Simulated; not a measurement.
# LuSn3, LDA with spin-orbit coupling: a self-consistent calculation at fixed positions

Program: an electronic-structure code (development build), plane waves with its own PAW datasets. The cell is a known structure type with other elements put in, then strained and with its atoms displaced. It was generated, and needn't be a real material.

## Input

Lengths are in Å, energies in eV and positions fractional. Keys for the starting density, mixing and convergence are left out.

```yaml
crystal:
  lattice:
    - [4.640919, 0.00348, 0.074084]
    - [0.00348, 4.703024, -0.032619]
    - [0.074084, -0.032619, 4.655341]
  atoms:
    - { symbol: Lu, position: [0.011038, 0.000209, 0.005739] }
    - { symbol: Sn, position: [0.0092, 0.536905, 0.584474] }
    - { symbol: Sn, position: [0.481542, 0.11208, 0.50257] }
    - { symbol: Sn, position: [0.510469, 0.503458, 0.953915] }
kpoints:
  mp_grid: { grid: [4, 4, 4], shift: [0.0, 0.5, 0.0] }
magnetization:
  noncollinear: true
  spin_orbit: true
scf:
  occupations: { method: methfessel_paxton, width: 0.2969 }
hamiltonian:
  pseudopotentials: { kind: paw_fr }
  xc: lda
basis:
  ecutwfc: 420
```

## Result

- Free energy: -32154.8067 eV per cell, -8038.7017 eV per atom (its zero depends on the PAW datasets)
- Energy extrapolated to zero smearing: -32154.8049 eV per cell
- Valence electrons: 67
- k-points at the start of the run: 32
- Spin: spinor wavefunctions, with every site's spin moment under 0.01 μB

Electrons near each atom are the smooth valence density's integral over a sphere (radii in Å: Lu 1.40, Sn 1.40). The spheres may overlap, only waves up to 11 Å⁻¹ are summed, and the values aren't ionic charges.

| Atom | Electrons |
|---|---|
| Lu 1 | 22.85 |
| Sn 2 | 12.38 |
| Sn 3 | 12.33 |
| Sn 4 | 12.37 |

Long-wave Fourier components of the smooth valence density, as the integral over the cell of the density times exp(-iG·r), in electrons:

| h k l | d, Å | Re | Im |
|---|---|---|---|
| 0 1 0 | 4.703 | 7.68 | -4.30 |
| 0 0 1 | 4.653 | 11.0 | 8.02 |
| 1 0 0 | 4.639 | 9.98 | -2.62 |
| 1 0 1 | 3.339 | 10.8 | 1.98 |
| 0 1 -1 | 3.331 | 11.3 | 11.6 |
| 1 1 0 | 3.306 | 11.0 | 5.37 |
| 1 -1 0 | 3.300 | 12.1 | -9.62 |
| 0 1 1 | 3.285 | 9.20 | -3.22 |
| 1 0 -1 | 3.234 | 10.5 | -0.44 |
| 1 -1 1 | 2.734 | 35.6 | 2.91 |
| 1 1 1 | 2.711 | 34.4 | -9.83 |
| 1 1 -1 | 2.679 | 36.1 | -5.49 |
| 1 -1 -1 | 2.651 | 33.0 | 7.17 |
| 0 2 0 | 2.351 | 27.5 | -9.47 |

This state isn't known to be the ground state.
